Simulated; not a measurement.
# Ce2Pd6B2, a composed functional: a self-consistent calculation at fixed positions

Program: an electronic-structure code (development build), plane waves with its own PAW datasets. The cell is strained, with displaced atoms. It was generated, and needn't be a real material.

## Input

Lengths are in Å, energies in eV and positions fractional. Keys for the starting density, mixing and convergence are left out.

```yaml
crystal:
  lattice:
    - [8.759188, -0.142583, -0.048578]
    - [-0.071291, 4.326065, -0.014807]
    - [-0.024289, -0.014807, 4.239653]
  atoms:
    - { symbol: Ce, position: [0.979858, 0.995799, 0.993288] }
    - { symbol: Ce, position: [0.505322, 0.95442, 0.017593] }
    - { symbol: Pd, position: [0.003211, 0.506522, 0.488331] }
    - { symbol: Pd, position: [0.504433, 0.511633, 0.497725] }
    - { symbol: Pd, position: [0.242791, 0.008851, 0.472685] }
    - { symbol: Pd, position: [0.743099, 0.014864, 0.494529] }
    - { symbol: Pd, position: [0.258964, 0.515657, 0.992417] }
    - { symbol: Pd, position: [0.752809, 0.496793, 0.997892] }
    - { symbol: B, position: [0.241246, 0.466754, 0.500014] }
    - { symbol: B, position: [0.748335, 0.490531, 0.507071] }
kpoints:
  mp_grid: { grid: [2, 4, 4], shift: [0.0, 0.0, 0.0] }
magnetization:
  spin_polarized: false
scf:
  occupations: { method: fermi_dirac }
  lower_state_search: standard
hamiltonian:
  pseudopotentials: { kind: paw }
  xc: { exchange: r2scan, correlation: pbe }
basis:
  ecutwfc: 500
```

## Result

- Free energy: -55406.8616 eV per cell, -5540.6862 eV per atom (its zero depends on the PAW datasets)
- Energy extrapolated to zero smearing: -55406.6243 eV per cell
- Valence electrons: 138
- k-points at the start of the run: 20
- Spin: not polarised

Electrons near each atom are the smooth valence density's integral over a sphere (radii in Å: Ce 1.40, Pd 1.40, B 1.15). The spheres may overlap, only waves up to 11 Å⁻¹ are summed, and the values aren't ionic charges.

| Atom | Electrons |
|---|---|
| Ce 1 | 9.33 |
| Ce 2 | 9.36 |
| Pd 3 | 17.53 |
| Pd 4 | 17.51 |
| Pd 5 | 17.52 |
| Pd 6 | 17.60 |
| Pd 7 | 17.51 |
| Pd 8 | 17.62 |
| B 9 | 3.15 |
| B 10 | 3.14 |

Long-wave Fourier components of the smooth valence density, as its integral over the cell times exp(-iG·r), in electrons:

| h k l | d, Å | Re | Im |
|---|---|---|---|
| 1 0 0 | 8.755 | -0.58 | 1.83 |
| 2 0 0 | 4.378 | -18.7 | -0.74 |
| 0 1 0 | 4.324 | -18.8 | 2.35 |
| 0 0 1 | 4.239 | -18.4 | -3.74 |
| 1 -1 0 | 3.929 | -1.10 | 3.00 |
| 1 0 -1 | 3.833 | 0.88 | 0.69 |
| 1 1 0 | 3.828 | 2.40 | -1.44 |
| 1 0 1 | 3.799 | -2.12 | 0.78 |
| 2 -1 0 | 3.128 | -11.8 | -5.84 |
| 2 0 -1 | 3.063 | -11.6 | 5.83 |
| 0 1 -1 | 3.038 | -11.6 | 5.68 |
| 2 0 1 | 3.028 | -12.4 | 6.26 |
| 2 1 0 | 3.027 | -12.2 | 2.40 |
| 0 1 1 | 3.016 | -11.7 | 0.68 |

This state isn't known to be the ground state.
